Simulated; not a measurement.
# O2TbNa, r2SCAN: a self-consistent calculation at fixed positions

Program: an electronic-structure code (development build), plane waves with its own PAW datasets. The cell is a slab in vacuum. It was generated, and needn't be a real material.

## Input

Lengths are in Å, energies in eV and positions fractional. Keys for the starting density, mixing and convergence are left out.

```yaml
crystal:
  lattice:
    - [3.253156, 0.0, 0.0]
    - [-1.602474, -3.042389, 0.0]
    - [0.0, 0.0, 22.0686797]
  atoms:
    - { symbol: O, position: [0.409718, 0.740031, 0.44976113] }
    - { symbol: O, position: [0.099026, 0.997485, 0.61483876] }
    - { symbol: Tb, position: [0.023224, 0.980365, 0.38516124] }
    - { symbol: Na, position: [0.6972, 0.401618, 0.53625424] }
kpoints:
  mp_grid: { grid: [6, 6, 1], shift: [0.0, 0.5, 0.0] }
magnetization:
  spin_polarized: false
scf:
  occupations: { method: fermi_dirac }
  lower_state_search: standard
hamiltonian:
  pseudopotentials: { kind: paw }
  xc: r2scan
efield:
  axis: 3
  dipole_correction: true
basis:
  ecutwfc: 500
```

## Result

- Free energy: -12574.3680 eV per cell, -3143.5920 eV per atom (its zero depends on the PAW datasets)
- Energy extrapolated to zero smearing: -12574.2226 eV per cell
- Valence electrons: 40
- k-points at the start of the run: 18
- Spin: not polarised

Electrons near each atom are the smooth valence density's integral over a sphere (radii in Å: O 0.95, Tb 1.40, Na 1.40). The spheres may overlap, only waves up to 11 Å⁻¹ are summed, and the values aren't ionic charges.

| Atom | Electrons |
|---|---|
| O 1 | 5.61 |
| O 2 | 5.18 |
| Tb 3 | 16.89 |
| Na 4 | 8.21 |

Long-wave Fourier components of the smooth valence density, as the integral over the cell of the density times exp(-iG·r), in electrons:

| h k l | d, Å | Re | Im |
|---|---|---|---|
| 0 0 1 | 22.069 | -32.9 | -8.21 |
| 0 0 2 | 11.034 | 15.5 | 11.7 |
| 0 0 3 | 7.356 | 2.97 | -8.87 |
| 0 0 4 | 5.517 | -14.1 | 1.80 |
| 0 0 5 | 4.414 | 14.6 | 5.64 |
| 0 0 6 | 3.678 | -6.97 | -10.1 |
| 0 0 7 | 3.153 | -2.51 | 10.2 |
| 0 1 0 | 3.042 | 10.2 | 2.22 |
| 0 1 1 | 3.014 | -3.18 | -7.56 |
| 0 1 -1 | 3.014 | -9.52 | 4.15 |
| 0 1 2 | 2.933 | -8.66 | 9.57 |
| 0 1 -2 | 2.933 | 2.63 | -8.77 |
| 1 0 0 | 2.878 | 8.66 | -0.26 |
| 1 -1 0 | 2.859 | 10.2 | -7.93 |

This state isn't known to be the ground state. Spin polarisation was switched off, and a magnetic state may lie much lower.
